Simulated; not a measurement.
# Yb2Ge4, r2SCAN: a self-consistent calculation at fixed positions

Program: an electronic-structure code (development build), plane waves with its own PAW datasets. The cell is a known structure type with other elements put in, then strained and with its atoms displaced. It was generated, and needn't be a real material.

## Input

Lengths are in Å, energies in eV and positions fractional. Keys for the starting density, mixing and convergence are left out.

```yaml
crystal:
  lattice:
    - [3.844138, -0.032148, -0.083571]
    - [1.981475, -7.256584, 0.019584]
    - [0.082039, 0.032602, -3.814635]
  atoms:
    - { symbol: Yb, position: [0.028656, 0.776356, 0.755362] }
    - { symbol: Yb, position: [0.939163, 0.153977, 0.251588] }
    - { symbol: Ge, position: [0.380419, 0.154526, 0.759796] }
    - { symbol: Ge, position: [0.596081, 0.890343, 0.309283] }
    - { symbol: Ge, position: [0.847215, 0.465446, 0.680993] }
    - { symbol: Ge, position: [0.178542, 0.529871, 0.275412] }
kpoints:
  mp_grid: { grid: [5, 3, 5], shift: [0.0, 0.5, 0.0] }
magnetization:
  spin_polarized: false
scf:
  occupations: { method: fermi_dirac }
  lower_state_search: standard
hamiltonian:
  pseudopotentials: { kind: paw }
  xc: r2scan
basis:
  ecutwfc: 500
```

## Result

- Free energy: -44821.7869 eV per cell, -7470.2978 eV per atom (its zero depends on the PAW datasets)
- Energy extrapolated to zero smearing: -44821.6971 eV per cell
- Valence electrons: 104
- k-points at the start of the run: 38
- Spin: not polarised

Electrons near each atom are the smooth valence density's integral over a sphere (radii in Å: Yb 1.40, Ge 1.40). The spheres may overlap, only waves up to 11 Å⁻¹ are summed, and the values aren't ionic charges.

| Atom | Electrons |
|---|---|
| Yb 1 | 22.55 |
| Yb 2 | 22.46 |
| Ge 3 | 13.28 |
| Ge 4 | 13.38 |
| Ge 5 | 13.39 |
| Ge 6 | 13.38 |

Long-wave Fourier components of the smooth valence density, as its integral over the cell times exp(-iG·r), in electrons:

| h k l | d, Å | Re | Im |
|---|---|---|---|
| 0 1 0 | 7.239 | 8.19 | 0.80 |
| 0 0 1 | 3.812 | -9.24 | -0.21 |
| 1 1 0 | 3.728 | -6.72 | 9.09 |
| 1 0 0 | 3.697 | 29.3 | 1.46 |
| 0 2 0 | 3.619 | -5.90 | -10.1 |
| 0 1 -1 | 3.397 | 16.5 | 6.30 |
| 0 1 1 | 3.348 | -9.80 | -9.43 |
| 1 2 0 | 3.031 | -22.4 | -6.36 |
| 1 -1 0 | 2.981 | -10.7 | 0.54 |
| 1 0 1 | 2.717 | 4.40 | -2.27 |
| 1 1 1 | 2.717 | -4.68 | -5.79 |
| 0 2 -1 | 2.648 | 3.12 | 10.1 |
| 1 1 -1 | 2.616 | 13.6 | 11.7 |
| 0 2 1 | 2.602 | -14.9 | -18.9 |

This state isn't known to be the ground state.
